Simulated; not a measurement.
# As4Te6, a composed functional: a self-consistent calculation at fixed positions

Program: an electronic-structure code (development build), plane waves with its own PAW datasets. The cell is disordered. It was generated, and needn't be a real material.

## Input

Lengths are in Å, energies in eV and positions fractional. Keys for the starting density, mixing and convergence are left out.

```yaml
crystal:
  lattice:
    - [7.106735, 0.159495, -1.102968]
    - [-0.663844, 7.717753, 0.106568]
    - [1.3951, -0.444531, 5.557572]
  atoms:
    - { symbol: As, position: [0.408596, 0.84873, 0.709493] }
    - { symbol: As, position: [0.481618, 0.45318, 0.316227] }
    - { symbol: As, position: [0.963848, 0.961617, 0.952074] }
    - { symbol: As, position: [0.77411, 0.753457, 0.34928] }
    - { symbol: Te, position: [0.206034, 0.74035, 0.248481] }
    - { symbol: Te, position: [0.151508, 0.508349, 0.747642] }
    - { symbol: Te, position: [0.718441, 0.614685, 0.839421] }
    - { symbol: Te, position: [0.536408, 0.052608, 0.240467] }
    - { symbol: Te, position: [0.033066, 0.322812, 0.241771] }
    - { symbol: Te, position: [0.48569, 0.247478, 0.770683] }
kpoints:
  mp_grid: { grid: [3, 3, 3], shift: [0.5, 0.5, 0.0] }
magnetization:
  spin_polarized: false
scf:
  occupations: { method: fermi_dirac }
  lower_state_search: "off"
hamiltonian:
  pseudopotentials: { kind: paw }
  xc: { exchange: r2scan, correlation: pbesol }
basis:
  ecutwfc: 500
```

## Result

- Free energy: -61499.1180 eV per cell, -6149.9118 eV per atom (its zero depends on the PAW datasets)
- Energy extrapolated to zero smearing: -61498.9848 eV per cell
- Valence electrons: 156
- k-points at the start of the run: 14
- Spin: not polarised

Electrons near each atom are the smooth valence density's integral over a sphere (radii in Å: As 1.40, Te 1.40). The spheres may overlap, only waves up to 11 Å⁻¹ are summed, and the values aren't ionic charges.

| Atom | Electrons |
|---|---|
| As 1 | 13.60 |
| As 2 | 13.60 |
| As 3 | 13.55 |
| As 4 | 13.61 |
| Te 5 | 13.87 |
| Te 6 | 13.88 |
| Te 7 | 13.90 |
| Te 8 | 13.88 |
| Te 9 | 13.89 |
| Te 10 | 13.90 |

Long-wave Fourier components of the smooth valence density, as its integral over the cell times exp(-iG·r), in electrons:

| h k l | d, Å | Re | Im |
|---|---|---|---|
| 0 1 0 | 7.707 | -10.1 | 17.0 |
| 1 0 0 | 7.153 | -14.4 | -4.71 |
| 0 0 1 | 5.706 | 6.59 | -8.24 |
| 1 -1 0 | 5.400 | 0.52 | -1.56 |
| 1 1 0 | 5.098 | -11.5 | 13.7 |
| 0 1 -1 | 4.770 | 12.0 | 1.06 |
| 1 0 1 | 4.657 | 18.4 | -3.20 |
| 0 1 1 | 4.421 | 7.87 | -7.55 |
| 1 0 -1 | 4.287 | 11.0 | 11.0 |
| 1 -1 1 | 4.179 | 15.6 | -4.33 |
| 0 2 0 | 3.853 | -3.27 | 11.1 |
| 1 1 1 | 3.817 | 12.1 | -3.05 |
| 1 1 -1 | 3.787 | 4.48 | 4.85 |
| 1 -1 -1 | 3.707 | -1.75 | -3.75 |

This state isn't known to be the ground state.
